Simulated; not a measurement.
# As2Li6, PBE: a self-consistent calculation at fixed positions

Program: an electronic-structure code (development build), plane waves with its own PAW datasets. The cell is a slab in vacuum. It was generated, and needn't be a real material.

## Input

Lengths are in Å, energies in eV and positions fractional. Keys for the starting density, mixing and convergence are left out.

```yaml
crystal:
  lattice:
    - [4.381161, 0.0, 0.0]
    - [0.055483, -7.806849, 0.0]
    - [0.0, 0.0, 17.85470125]
  atoms:
    - { symbol: As, position: [0.412812, 0.253058, 0.4318036] }
    - { symbol: As, position: [0.934209, 0.764994, 0.5006931] }
    - { symbol: Li, position: [0.424082, 0.281777, 0.56937679] }
    - { symbol: Li, position: [0.421082, 0.782691, 0.57047773] }
    - { symbol: Li, position: [0.412227, 0.602712, 0.43399111] }
    - { symbol: Li, position: [0.921257, 0.10296, 0.49976619] }
    - { symbol: Li, position: [0.402057, 0.909527, 0.42952227] }
    - { symbol: Li, position: [0.92813, 0.412469, 0.50365392] }
kpoints:
  mp_grid: { grid: [4, 3, 1], shift: [0.0, 0.5, 0.0] }
magnetization:
  spin_polarized: false
scf:
  occupations: { method: fermi_dirac }
hamiltonian:
  pseudopotentials: { kind: paw }
  xc: pbe
basis:
  ecutwfc: 420
```

## Result

- Free energy: -10942.3603 eV per cell, -1367.7950 eV per atom (its zero depends on the PAW datasets)
- Energy extrapolated to zero smearing: -10942.3290 eV per cell
- Valence electrons: 48
- k-points at the start of the run: 7
- Spin: not polarised

Electrons near each atom are the smooth valence density's integral over a sphere (radii in Å: As 1.40, Li 1.40). The spheres may overlap, only waves up to 11 Å⁻¹ are summed, and the values aren't ionic charges.

| Atom | Electrons |
|---|---|
| As 1 | 13.92 |
| As 2 | 14.04 |
| Li 3 | 2.56 |
| Li 4 | 2.61 |
| Li 5 | 2.56 |
| Li 6 | 2.68 |
| Li 7 | 2.59 |
| Li 8 | 2.65 |

Long-wave Fourier components of the smooth valence density, as its integral over the cell times exp(-iG·r), in electrons:

| h k l | d, Å | Re | Im |
|---|---|---|---|
| 0 0 1 | 17.855 | -44.9 | -6.09 |
| 0 0 2 | 8.927 | 36.5 | 10.6 |
| 0 1 0 | 7.807 | 1.05 | -0.08 |
| 0 1 1 | 7.153 | -5.84 | -0.97 |
| 0 1 -1 | 7.153 | 3.78 | -0.94 |
| 0 0 3 | 5.952 | -25.4 | -12.6 |
| 0 1 2 | 5.877 | 9.34 | 3.71 |
| 0 1 -2 | 5.877 | -7.40 | 3.68 |
| 0 1 3 | 4.733 | -10.8 | -7.21 |
| 0 1 -3 | 4.733 | 9.00 | -7.21 |
| 0 0 4 | 4.464 | 14.3 | 11.9 |
| 1 0 0 | 4.381 | -2.50 | -3.78 |
| 1 0 1 | 4.255 | -1.86 | 7.16 |
| 1 0 -1 | 4.255 | 3.79 | -1.53 |

This state isn't known to be the ground state.
